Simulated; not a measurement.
# KCdF3, a composed functional: a self-consistent calculation at fixed positions

Program: an electronic-structure code (development build), plane waves with its own PAW datasets. The cell is a known structure type with other elements put in, at an estimated volume. It was generated, and needn't be a real material.

## Input

Lengths are in Å, energies in eV and positions fractional. Keys for the starting density, mixing and convergence are left out.

```yaml
crystal:
  lattice:
    - [4.182727, 0.0, 0.0]
    - [0.0, 4.182727, 0.0]
    - [0.0, 0.0, 4.182727]
  atoms:
    - { symbol: K, position: [0.0, 0.0, 0.0] }
    - { symbol: Cd, position: [0.5, 0.5, 0.5] }
    - { symbol: F, position: [0.5, 0.5, 0.0] }
    - { symbol: F, position: [0.0, 0.5, 0.5] }
    - { symbol: F, position: [0.5, 0.0, 0.5] }
kpoints:
  mp_grid: { grid: [4, 4, 4], shift: [0.5, 0.5, 0.5] }
magnetization:
  spin_polarized: false
scf:
  occupations: { method: fermi_dirac, width: 0.0578 }
  lower_state_search: "off"
hamiltonian:
  pseudopotentials: { kind: paw }
  xc: { exchange: { slater: 0.11, pbe: 0.89 }, correlation: pbesol }
basis:
  ecutwfc: 420
```

## Result

- Free energy: -12201.7321 eV per cell, -2440.3464 eV per atom (its zero depends on the PAW datasets)
- Energy extrapolated to zero smearing: -12201.7321 eV per cell
- Valence electrons: 50
- k-points at the start of the run: 4
- Spin: not polarised

Electrons near each atom are the smooth valence density's integral over a sphere (radii in Å: K 1.40, Cd 1.40, F 0.96). The spheres may overlap, only waves up to 11 Å⁻¹ are summed, and the values aren't ionic charges.

| Atom | Electrons |
|---|---|
| K 1 | 7.81 |
| Cd 2 | 19.14 |
| F 3 | 6.75 |
| F 4 | 6.75 |
| F 5 | 6.75 |

Long-wave Fourier components of the smooth valence density, as its integral over the cell times exp(-iG·r), in electrons:

| h k l | d, Å | Re | Im |
|---|---|---|---|
| 0 0 1 | 4.183 | -15.8 | 0.00 |
| 0 1 0 | 4.183 | -15.8 | 0.00 |
| 1 0 0 | 4.183 | -15.8 | 0.00 |
| 0 1 1 | 2.958 | 12.8 | 0.00 |
| 0 1 -1 | 2.958 | 12.8 | 0.00 |
| 1 0 1 | 2.958 | 12.8 | 0.00 |
| 1 0 -1 | 2.958 | 12.8 | 0.00 |
| 1 1 0 | 2.958 | 12.8 | 0.00 |
| 1 -1 0 | 2.958 | 12.8 | 0.00 |
| 1 1 1 | 2.415 | 6.89 | 0.00 |
| 1 1 -1 | 2.415 | 6.89 | 0.00 |
| 1 -1 1 | 2.415 | 6.89 | 0.00 |
| 1 -1 -1 | 2.415 | 6.89 | 0.00 |
| 0 0 2 | 2.091 | 25.7 | 0.00 |

This state isn't known to be the ground state.
